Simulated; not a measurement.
# Cl2Li2F4H8, PBE: a self-consistent calculation at fixed positions

Program: an electronic-structure code (development build), plane waves with its own PAW datasets. The cell is a known structure type with other elements put in, at an estimated volume. It was generated, and needn't be a real material.

## Input

Lengths are in Å, energies in eV and positions fractional. Keys for the starting density, mixing and convergence are left out.

```yaml
crystal:
  lattice:
    - [5.302837, 0.0, 0.0]
    - [2.647346, 5.827128, 0.0]
    - [0.887128, 2.716732, 5.736861]
  atoms:
    - { symbol: Cl, position: [0.25544, 0.12204, 0.23322] }
    - { symbol: Cl, position: [0.74456, 0.87796, 0.76678] }
    - { symbol: Li, position: [0.309, 0.378, 0.483] }
    - { symbol: Li, position: [0.691, 0.622, 0.517] }
    - { symbol: F, position: [0.9858, 0.7182, 0.2951] }
    - { symbol: F, position: [0.0142, 0.2818, 0.7049] }
    - { symbol: F, position: [0.6131, 0.4807, 0.2914] }
    - { symbol: F, position: [0.3869, 0.5193, 0.7086] }
    - { symbol: H, position: [0.978946, 0.862133, 0.315071] }
    - { symbol: H, position: [0.021054, 0.137867, 0.684929] }
    - { symbol: H, position: [0.808113, 0.371732, 0.301509] }
    - { symbol: H, position: [0.191887, 0.628268, 0.698491] }
    - { symbol: H, position: [0.58352, 0.622471, 0.138905] }
    - { symbol: H, position: [0.41648, 0.377529, 0.861095] }
    - { symbol: H, position: [0.967163, 0.779301, 0.127484] }
    - { symbol: H, position: [0.032837, 0.220699, 0.872516] }
kpoints:
  mp_grid: { grid: [4, 4, 3], shift: [0.0, 0.0, 0.5] }
magnetization:
  spin_polarized: false
scf:
  occupations: { method: fermi_dirac }
  lower_state_search: "off"
hamiltonian:
  pseudopotentials: { kind: paw }
  xc: pbe
basis:
  ecutwfc: 420
```

## Result

- Free energy: -5916.6963 eV per cell, -369.7935 eV per atom (its zero depends on the PAW datasets)
- Energy extrapolated to zero smearing: -5916.6378 eV per cell
- Valence electrons: 56
- k-points at the start of the run: 26
- Spin: not polarised

Electrons near each atom are the smooth valence density's integral over a sphere (radii in Å: Cl 1.28, Li 1.40, F 0.96, H 0.66). The spheres may overlap, only waves up to 11 Å⁻¹ are summed, and the values aren't ionic charges.

| Atom | Electrons |
|---|---|
| Cl 1 | 6.15 |
| Cl 2 | 6.15 |
| Li 3 | 2.90 |
| Li 4 | 2.90 |
| F 5 | 6.96 |
| F 6 | 6.96 |
| F 7 | 6.96 |
| F 8 | 6.96 |
| H 9 | 0.99 |
| H 10 | 0.99 |
| H 11 | 1.01 |
| H 12 | 1.01 |
| H 13 | 0.99 |
| H 14 | 0.99 |
| H 15 | 0.99 |
| H 16 | 0.99 |

Long-wave Fourier components of the smooth valence density, as its integral over the cell times exp(-iG·r), in electrons:

| h k l | d, Å | Re | Im |
|---|---|---|---|
| 0 0 1 | 5.737 | -9.35 | 0.00 |
| 0 1 0 | 5.266 | -11.0 | 0.00 |
| 0 1 1 | 5.123 | 11.6 | 0.00 |
| 1 0 0 | 4.821 | 3.13 | 0.00 |
| 1 1 0 | 4.573 | -0.82 | 0.00 |
| 1 1 1 | 4.309 | -3.12 | 0.00 |
| 1 0 -1 | 3.795 | -0.72 | 0.00 |
| 1 0 1 | 3.595 | 0.72 | 0.00 |
| 0 1 -1 | 3.248 | 1.74 | 0.00 |
| 0 1 2 | 3.148 | -0.48 | 0.00 |
| 1 2 1 | 3.124 | 2.82 | 0.00 |
| 1 1 -1 | 3.123 | 0.05 | 0.00 |
| 1 -1 -1 | 3.037 | 21.0 | 0.00 |
| 1 -1 0 | 3.010 | 15.0 | 0.00 |

This state isn't known to be the ground state.
